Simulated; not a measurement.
# S8Cr5K, PBE: a self-consistent calculation at fixed positions

Program: an electronic-structure code (development build), plane waves with its own PAW datasets. The cell is strained, with displaced atoms. It was generated, and needn't be a real material.

## Input

Lengths are in Å, energies in eV and positions fractional. Keys for the starting density, mixing and convergence are left out.

```yaml
crystal:
  lattice:
    - [0.003159, 3.492895, 0.003843]
    - [8.920142, -1.738293, -0.008699]
    - [2.237337, -0.007221, -8.412999]
  atoms:
    - { symbol: S, position: [0.099833, 0.167911, 0.161791] }
    - { symbol: S, position: [0.883101, 0.818098, 0.823042] }
    - { symbol: S, position: [0.196859, 0.467443, 0.845367] }
    - { symbol: S, position: [0.745646, 0.526012, 0.155014] }
    - { symbol: Cr, position: [0.003995, 0.005029, 0.998601] }
    - { symbol: Cr, position: [0.352864, 0.694487, 0.966961] }
    - { symbol: Cr, position: [0.662426, 0.310429, 0.022784] }
    - { symbol: Cr, position: [0.289487, 0.58511, 0.341706] }
    - { symbol: Cr, position: [0.741773, 0.415594, 0.677689] }
    - { symbol: S, position: [0.604235, 0.14282, 0.825789] }
    - { symbol: S, position: [0.405003, 0.844102, 0.151291] }
    - { symbol: S, position: [0.145692, 0.326571, 0.512187] }
    - { symbol: S, position: [0.815501, 0.667325, 0.49303] }
    - { symbol: K, position: [0.464631, 0.007373, 0.501834] }
kpoints:
  mp_grid: { grid: [5, 2, 2], shift: [0.0, 0.5, 0.5] }
magnetization:
  spin_polarized: false
scf:
  occupations: { method: fermi_dirac }
  lower_state_search: "off"
hamiltonian:
  pseudopotentials: { kind: paw }
  xc: pbe
basis:
  ecutwfc: 420
```

## Result

- Free energy: -25649.5338 eV per cell, -1832.1096 eV per atom (its zero depends on the PAW datasets)
- Energy extrapolated to zero smearing: -25649.1668 eV per cell
- Valence electrons: 127
- k-points at the start of the run: 10
- Spin: not polarised

Electrons near each atom are the smooth valence density's integral over a sphere (radii in Å: S 1.32, Cr 1.40, K 1.40). The spheres may overlap, only waves up to 11 Å⁻¹ are summed, and the values aren't ionic charges.

| Atom | Electrons |
|---|---|
| S 1 | 5.47 |
| S 2 | 5.43 |
| S 3 | 5.47 |
| S 4 | 5.33 |
| Cr 5 | 13.48 |
| Cr 6 | 13.54 |
| Cr 7 | 13.44 |
| Cr 8 | 13.30 |
| Cr 9 | 13.44 |
| S 10 | 5.36 |
| S 11 | 5.41 |
| S 12 | 5.27 |
| S 13 | 5.32 |
| K 14 | 7.81 |

Long-wave Fourier components of the smooth valence density, as its integral over the cell times exp(-iG·r), in electrons:

| h k l | d, Å | Re | Im |
|---|---|---|---|
| 0 1 0 | 8.620 | -15.3 | -0.45 |
| 0 0 1 | 8.411 | 24.1 | 2.66 |
| 0 1 1 | 6.987 | 19.8 | -0.88 |
| 0 1 -1 | 5.368 | 3.30 | 0.02 |
| 0 2 1 | 4.314 | -28.4 | 1.40 |
| 0 2 0 | 4.310 | 7.59 | -1.30 |
| 0 1 2 | 4.234 | -1.74 | -1.64 |
| 0 0 2 | 4.206 | 24.2 | 1.61 |
| 0 2 2 | 3.494 | 12.9 | -1.99 |
| 0 2 -1 | 3.488 | 3.41 | 1.91 |
| 0 1 -2 | 3.446 | 29.0 | 1.96 |
| 1 0 0 | 3.425 | -5.69 | 0.36 |
| 1 -1 0 | 3.422 | -11.1 | 0.53 |
| 1 -1 -1 | 3.230 | -7.09 | 3.59 |

This state isn't known to be the ground state.
